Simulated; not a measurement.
# TiO3Ba, HSE06: a self-consistent calculation at fixed positions

Program: an electronic-structure code (development build), plane waves with its own PAW datasets. The cell matches entry 1525437 of the Crystallography Open Database, at 1.040 times its volume per atom.

## Input

Lengths are in Å, energies in eV and positions fractional. Keys for the starting density, mixing and convergence are left out.

```yaml
crystal:
  lattice:
    - [4.04468545, 0.0, 0.0]
    - [0.0, 4.04468545, 0.0]
    - [0.0, 0.0, 4.07863183]
  atoms:
    - { symbol: Ti, position: [0.5, 0.5, 0.51], spin: 1.0 }
    - { symbol: O, position: [0.5, 0.0, 0.479] }
    - { symbol: O, position: [0.0, 0.5, 0.479] }
    - { symbol: O, position: [0.5, 0.5, 0.978] }
    - { symbol: Ba, position: [0.0, 0.0, 0.0] }
kpoints:
  mp_grid: { grid: [3, 3, 3], shift: [0, 0, 0] }
magnetization:
  spin_polarized: true
scf:
  occupations: { method: fermi_dirac }
hamiltonian:
  pseudopotentials: { kind: paw }
  xc: hse06
basis:
  ecutwfc: 420
```

## Result

The hybrid ran on the mesh above. Its free energy and density were then corrected to a 5×5×5 mesh, by adding the change that a PBE run showed between the two meshes.

- Free energy: -10163.3812 eV per cell, -2032.6762 eV per atom (its zero depends on the PAW datasets)
- Valence electrons: 40
- k-points at the start of the run: 6
- Spin: collinear, with every site's spin moment under 0.01 μB

Electrons near each atom are the smooth valence density's integral over a sphere (radii in Å: Ti 1.40, O 0.95, Ba 1.40). The spheres may overlap, only waves up to 11 Å⁻¹ are summed, and the values aren't ionic charges.

| Atom | Electrons |
|---|---|
| Ti 1 | 11.44 |
| O 2 | 5.72 |
| O 3 | 5.72 |
| O 4 | 5.72 |
| Ba 5 | 7.40 |

Long-wave Fourier components of the smooth valence density, as its integral over the cell times exp(-iG·r), in electrons:

| h k l | d, Å | Re | Im |
|---|---|---|---|
| 0 0 1 | 4.079 | -8.45 | -0.09 |
| 0 1 0 | 4.045 | -8.48 | 0.00 |
| 1 0 0 | 4.045 | -8.48 | 0.00 |
| 0 1 1 | 2.872 | 5.58 | -1.07 |
| 0 1 -1 | 2.872 | 5.58 | 1.07 |
| 1 0 1 | 2.872 | 5.58 | -1.07 |
| 1 0 -1 | 2.872 | 5.58 | 1.07 |
| 1 1 0 | 2.860 | 5.50 | 0.00 |
| 1 -1 0 | 2.860 | 5.50 | 0.00 |
| 1 1 1 | 2.342 | 7.21 | 1.86 |
| 1 1 -1 | 2.342 | 7.21 | -1.86 |
| 1 -1 1 | 2.342 | 7.21 | 1.86 |
| 1 -1 -1 | 2.342 | 7.21 | -1.86 |
| 0 0 2 | 2.039 | 14.8 | 1.91 |

This state isn't known to be the ground state. A hybrid can settle in a wrong state on a partly filled d or f shell, so these values are doubtful.
